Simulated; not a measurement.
# Zn2Gd8Ca2, PBE: a self-consistent calculation at fixed positions

Program: an electronic-structure code (development build), plane waves with its own PAW datasets. The cell is a known structure type with other elements put in, at an estimated volume. It was generated, and needn't be a real material.

## Input

Lengths are in Å, energies in eV and positions fractional. Keys for the starting density, mixing and convergence are left out.

```yaml
crystal:
  lattice:
    - [0.0, 6.696822, 0.0]
    - [6.696822, 0.0, 0.0]
    - [3.348411, 3.348411, -6.927053]
  atoms:
    - { symbol: Zn, position: [0.0, 0.0, 0.0] }
    - { symbol: Zn, position: [0.75, 0.25, 0.5] }
    - { symbol: Gd, position: [0.252, 0.357, 0.816] }
    - { symbol: Gd, position: [0.107, 0.182, 0.316] }
    - { symbol: Gd, position: [0.932, 0.827, 0.816] }
    - { symbol: Gd, position: [0.577, 0.502, 0.316] }
    - { symbol: Gd, position: [0.498, 0.893, 0.684] }
    - { symbol: Gd, position: [0.643, 0.068, 0.184] }
    - { symbol: Gd, position: [0.818, 0.423, 0.684] }
    - { symbol: Gd, position: [0.173, 0.748, 0.184] }
    - { symbol: Ca, position: [0.5, 0.5, 0.0] }
    - { symbol: Ca, position: [0.25, 0.75, 0.5] }
kpoints:
  mp_grid: { grid: [3, 3, 3], shift: [0.0, 0.0, 0.5] }
magnetization:
  spin_polarized: false
scf:
  occupations: { method: fermi_dirac }
  lower_state_search: "off"
hamiltonian:
  pseudopotentials: { kind: paw }
  xc: pbe
basis:
  ecutwfc: 420
```

## Result

- Free energy: -84863.1637 eV per cell, -7071.9303 eV per atom (its zero depends on the PAW datasets)
- Energy extrapolated to zero smearing: -84859.9956 eV per cell
- Valence electrons: 188
- k-points at the start of the run: 6
- Spin: not polarised

Electrons near each atom are the smooth valence density's integral over a sphere (radii in Å: Zn 1.40, Gd 1.40, Ca 1.40). The spheres may overlap, only waves up to 11 Å⁻¹ are summed, and the values aren't ionic charges.

| Atom | Electrons |
|---|---|
| Zn 1 | 12.01 |
| Zn 2 | 12.01 |
| Gd 3 | 16.06 |
| Gd 4 | 16.06 |
| Gd 5 | 16.06 |
| Gd 6 | 16.06 |
| Gd 7 | 16.06 |
| Gd 8 | 16.06 |
| Gd 9 | 16.06 |
| Gd 10 | 16.06 |
| Ca 11 | 8.97 |
| Ca 12 | 8.97 |

Long-wave Fourier components of the smooth valence density, as its integral over the cell times exp(-iG·r), in electrons:

| h k l | d, Å | Re | Im |
|---|---|---|---|
| 0 1 0 | 6.029 | 3.28 | -3.28 |
| 0 1 1 | 6.029 | 3.28 | 3.28 |
| 1 0 0 | 6.029 | 3.28 | 3.28 |
| 1 0 1 | 6.029 | 3.28 | -3.28 |
| 1 1 0 | 3.909 | 30.8 | 0.00 |
| 1 1 2 | 3.909 | 30.8 | 0.00 |
| 1 -1 1 | 3.909 | 30.8 | 0.00 |
| 1 -1 -1 | 3.909 | 30.8 | 0.00 |
| 0 1 2 | 3.802 | 16.6 | -16.6 |
| 0 1 -1 | 3.802 | 16.6 | 16.6 |
| 1 0 2 | 3.802 | 16.6 | 16.6 |
| 1 0 -1 | 3.802 | 16.6 | -16.6 |
| 0 0 2 | 3.463 | -32.6 | 0.00 |
| 0 2 1 | 3.348 | -34.2 | 0.00 |

This state isn't known to be the ground state.
